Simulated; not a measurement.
# TlBiSe2, a composed functional: a self-consistent calculation at fixed positions

Program: an electronic-structure code (development build), plane waves with its own PAW datasets. The cell is a known structure type with other elements put in, then strained and with its atoms displaced. It was generated, and needn't be a real material.

## Input

Lengths are in Å, energies in eV and positions fractional. Keys for the starting density, mixing and convergence are left out.

```yaml
crystal:
  lattice:
    - [2.194251, 3.549682, 0.053838]
    - [-2.168753, 3.534961, 0.171398]
    - [-0.217337, -2.130539, 7.366494]
  atoms:
    - { symbol: Tl, position: [0.527234, 0.428303, 0.495859] }
    - { symbol: Bi, position: [0.931206, 0.013536, 0.99693] }
    - { symbol: Se, position: [0.252975, 0.369215, 0.732006] }
    - { symbol: Se, position: [0.700588, 0.744835, 0.215499] }
kpoints:
  mp_grid: { grid: [5, 5, 3], shift: [0.0, 0.5, 0.0] }
magnetization:
  spin_polarized: false
scf:
  occupations: { method: fermi_dirac }
  lower_state_search: "off"
hamiltonian:
  pseudopotentials: { kind: paw }
  xc:
    exchange: { pbe: { weight: 1.0, kappa: 1.104, mu: 0.1744 } }
    correlation: pbesol
basis:
  ecutwfc: 420
```

## Result

- Free energy: -34638.2337 eV per cell, -8659.5584 eV per atom (its zero depends on the PAW datasets)
- Energy extrapolated to zero smearing: -34638.2295 eV per cell
- Valence electrons: 60
- k-points at the start of the run: 38
- Spin: not polarised

Electrons near each atom are the smooth valence density's integral over a sphere (radii in Å: Tl 1.40, Bi 1.40, Se 1.40). The spheres may overlap, only waves up to 11 Å⁻¹ are summed, and the values aren't ionic charges.

| Atom | Electrons |
|---|---|
| Tl 1 | 11.34 |
| Bi 2 | 12.66 |
| Se 3 | 15.05 |
| Se 4 | 14.94 |

Long-wave Fourier components of the smooth valence density, as its integral over the cell times exp(-iG·r), in electrons:

| h k l | d, Å | Re | Im |
|---|---|---|---|
| 0 0 1 | 7.422 | 3.20 | 0.22 |
| 0 0 2 | 3.711 | -5.30 | -7.06 |
| 0 1 0 | 3.693 | -6.86 | -1.19 |
| 1 0 0 | 3.667 | -3.59 | 4.75 |
| 1 0 -1 | 3.549 | -7.57 | 2.52 |
| 1 1 -1 | 3.460 | 11.4 | -3.32 |
| 1 1 0 | 3.434 | -3.61 | 9.39 |
| 0 1 -1 | 3.426 | -3.21 | 13.4 |
| 0 1 1 | 3.198 | 35.0 | -1.08 |
| 1 0 1 | 3.077 | 34.9 | 9.10 |
| 1 1 -2 | 2.904 | 30.1 | -6.23 |
| 1 0 -2 | 2.878 | 1.79 | 4.17 |
| 1 1 1 | 2.859 | -11.3 | 1.26 |
| 0 1 -2 | 2.738 | 5.71 | -6.92 |

This state isn't known to be the ground state.
